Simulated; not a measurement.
# NaBr6DyCs2, a composed functional: a self-consistent calculation at fixed positions

Program: an electronic-structure code (development build), plane waves with its own PAW datasets. The cell is a known structure type with other elements put in, at an estimated volume. It was generated, and needn't be a real material.

## Input

Lengths are in Å, energies in eV and positions fractional. Keys for the starting density, mixing and convergence are left out.

```yaml
crystal:
  lattice:
    - [0.0, 5.7266647, 5.7266647]
    - [5.7266647, 0.0, 5.7266647]
    - [5.7266647, 5.7266647, 0.0]
  atoms:
    - { symbol: Na, position: [0.5, 0.5, 0.5] }
    - { symbol: Br, position: [0.7554, 0.2446, 0.2446] }
    - { symbol: Br, position: [0.2446, 0.7554, 0.2446] }
    - { symbol: Br, position: [0.2446, 0.7554, 0.7554] }
    - { symbol: Br, position: [0.7554, 0.2446, 0.7554] }
    - { symbol: Br, position: [0.2446, 0.2446, 0.7554] }
    - { symbol: Br, position: [0.7554, 0.7554, 0.2446] }
    - { symbol: Dy, position: [0.0, 0.0, 0.0] }
    - { symbol: Cs, position: [0.25, 0.25, 0.25] }
    - { symbol: Cs, position: [0.75, 0.75, 0.75] }
kpoints:
  mp_grid: { grid: [3, 3, 3], shift: [0.0, 0.0, 0.0] }
magnetization:
  spin_polarized: false
scf:
  occupations: { method: fermi_dirac }
  lower_state_search: "off"
hamiltonian:
  pseudopotentials: { kind: paw }
  xc: { exchange: b88, correlation: pbe }
basis:
  ecutwfc: 420
```

## Result

- Free energy: -40296.1469 eV per cell, -4029.6147 eV per atom (its zero depends on the PAW datasets)
- Energy extrapolated to zero smearing: -40295.7124 eV per cell
- Valence electrons: 89
- k-points at the start of the run: 4
- Spin: not polarised

Electrons near each atom are the smooth valence density's integral over a sphere (radii in Å: Na 1.40, Br 1.40, Dy 1.40, Cs 1.40). The spheres may overlap, only waves up to 11 Å⁻¹ are summed, and the values aren't ionic charges.

| Atom | Electrons |
|---|---|
| Na 1 | 8.23 |
| Br 2 | 6.11 |
| Br 3 | 6.11 |
| Br 4 | 6.11 |
| Br 5 | 6.11 |
| Br 6 | 6.11 |
| Br 7 | 6.11 |
| Dy 8 | 17.80 |
| Cs 9 | 6.68 |
| Cs 10 | 6.68 |

Long-wave Fourier components of the smooth valence density, as its integral over the cell times exp(-iG·r), in electrons:

| h k l | d, Å | Re | Im |
|---|---|---|---|
| 1 1 1 | 6.613 | 10.7 | 0.00 |
| 0 0 1 | 6.613 | 10.7 | 0.00 |
| 0 1 0 | 6.613 | 10.7 | 0.00 |
| 1 0 0 | 6.613 | 10.7 | 0.00 |
| 0 1 1 | 5.727 | 23.5 | 0.00 |
| 1 0 1 | 5.727 | 23.5 | 0.00 |
| 1 1 0 | 5.727 | 23.5 | 0.00 |
| 1 1 2 | 4.049 | 22.9 | 0.00 |
| 1 2 1 | 4.049 | 22.9 | 0.00 |
| 1 -1 0 | 4.049 | 22.9 | 0.00 |
| 2 1 1 | 4.049 | 22.9 | 0.00 |
| 0 1 -1 | 4.049 | 22.9 | 0.00 |
| 1 0 -1 | 4.049 | 22.9 | 0.00 |
| 0 1 2 | 3.453 | 6.53 | 0.00 |

This state isn't known to be the ground state.
